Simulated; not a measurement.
# Ce5Pt15, PBE: a self-consistent calculation at fixed positions

Program: an electronic-structure code (development build), plane waves with its own PAW datasets. The cell is a slab in vacuum. It was generated, and needn't be a real material.

## Input

Lengths are in Å, energies in eV and positions fractional. Keys for the starting density, mixing and convergence are left out.

```yaml
crystal:
  lattice:
    - [5.783786, 0.0, 0.0]
    - [0.010921, -4.08686, 0.0]
    - [0.0, 0.0, 24.265498]
  atoms:
    - { symbol: Ce, position: [0.876611, 0.00309, 0.028225] }
    - { symbol: Ce, position: [0.376464, 0.025251, 0.152905] }
    - { symbol: Ce, position: [0.890739, 0.006635, 0.266936] }
    - { symbol: Ce, position: [0.371286, 0.976546, 0.390511] }
    - { symbol: Ce, position: [0.892888, 0.021645, 0.500713] }
    - { symbol: Pt, position: [0.379766, 0.002938, 0.035278] }
    - { symbol: Pt, position: [0.869426, 0.968368, 0.156517] }
    - { symbol: Pt, position: [0.37116, 0.960079, 0.263945] }
    - { symbol: Pt, position: [0.879151, 0.01224, 0.383223] }
    - { symbol: Pt, position: [0.381034, 0.040631, 0.499326] }
    - { symbol: Pt, position: [0.637178, 0.521157, 0.08813] }
    - { symbol: Pt, position: [0.108803, 0.526944, 0.204299] }
    - { symbol: Pt, position: [0.611908, 0.537701, 0.33474] }
    - { symbol: Pt, position: [0.135394, 0.48162, 0.446774] }
    - { symbol: Pt, position: [0.63515, 0.509717, 0.559284] }
    - { symbol: Pt, position: [0.134646, 0.496039, 0.082872] }
    - { symbol: Pt, position: [0.603477, 0.518193, 0.205651] }
    - { symbol: Pt, position: [0.137762, 0.512379, 0.329549] }
    - { symbol: Pt, position: [0.604655, 0.44856, 0.444295] }
    - { symbol: Pt, position: [0.150962, 0.491334, 0.568742] }
kpoints:
  mp_grid: { grid: [3, 5, 1], shift: [0.0, 0.5, 0.0] }
magnetization:
  spin_polarized: false
scf:
  occupations: { method: fermi_dirac }
  lower_state_search: "off"
hamiltonian:
  pseudopotentials: { kind: paw }
  xc: pbe
basis:
  ecutwfc: 420
```

## Result

- Free energy: -220733.8303 eV per cell, -11036.6915 eV per atom (its zero depends on the PAW datasets)
- Energy extrapolated to zero smearing: -220733.5197 eV per cell
- Valence electrons: 330
- k-points at the start of the run: 8
- Spin: not polarised

Electrons near each atom are the smooth valence density's integral over a sphere (radii in Å: Ce 1.40, Pt 1.40). The spheres may overlap, only waves up to 11 Å⁻¹ are summed, and the values aren't ionic charges.

| Atom | Electrons |
|---|---|
| Ce 1 | 9.47 |
| Ce 2 | 9.74 |
| Ce 3 | 9.67 |
| Ce 4 | 9.87 |
| Ce 5 | 9.61 |
| Pt 6 | 16.99 |
| Pt 7 | 17.18 |
| Pt 8 | 17.14 |
| Pt 9 | 17.13 |
| Pt 10 | 17.20 |
| Pt 11 | 17.05 |
| Pt 12 | 17.20 |
| Pt 13 | 17.12 |
| Pt 14 | 17.21 |
| Pt 15 | 16.85 |
| Pt 16 | 17.04 |
| Pt 17 | 17.17 |
| Pt 18 | 17.11 |
| Pt 19 | 17.29 |
| Pt 20 | 16.78 |

Long-wave Fourier components of the smooth valence density, as its integral over the cell times exp(-iG·r), in electrons:

| h k l | d, Å | Re | Im |
|---|---|---|---|
| 0 0 1 | 24.265 | -52.7 | -161 |
| 0 0 2 | 12.133 | 40.5 | -26.8 |
| 0 0 3 | 8.088 | -31.2 | -26.2 |
| 0 0 4 | 6.066 | 9.50 | -29.6 |
| 1 0 0 | 5.784 | -9.15 | -11.0 |
| 1 0 1 | 5.626 | 2.25 | 4.53 |
| 1 0 -1 | 5.626 | 3.67 | 2.87 |
| 1 0 2 | 5.221 | -8.82 | -6.01 |
| 1 0 -2 | 5.221 | -8.19 | -6.16 |
| 0 0 5 | 4.853 | 6.38 | -3.26 |
| 1 0 3 | 4.705 | 8.16 | -6.18 |
| 1 0 -3 | 4.705 | -5.62 | -1.30 |
| 1 0 4 | 4.186 | -28.6 | -12.4 |
| 1 0 -4 | 4.186 | -8.04 | -27.7 |

This state isn't known to be the ground state.
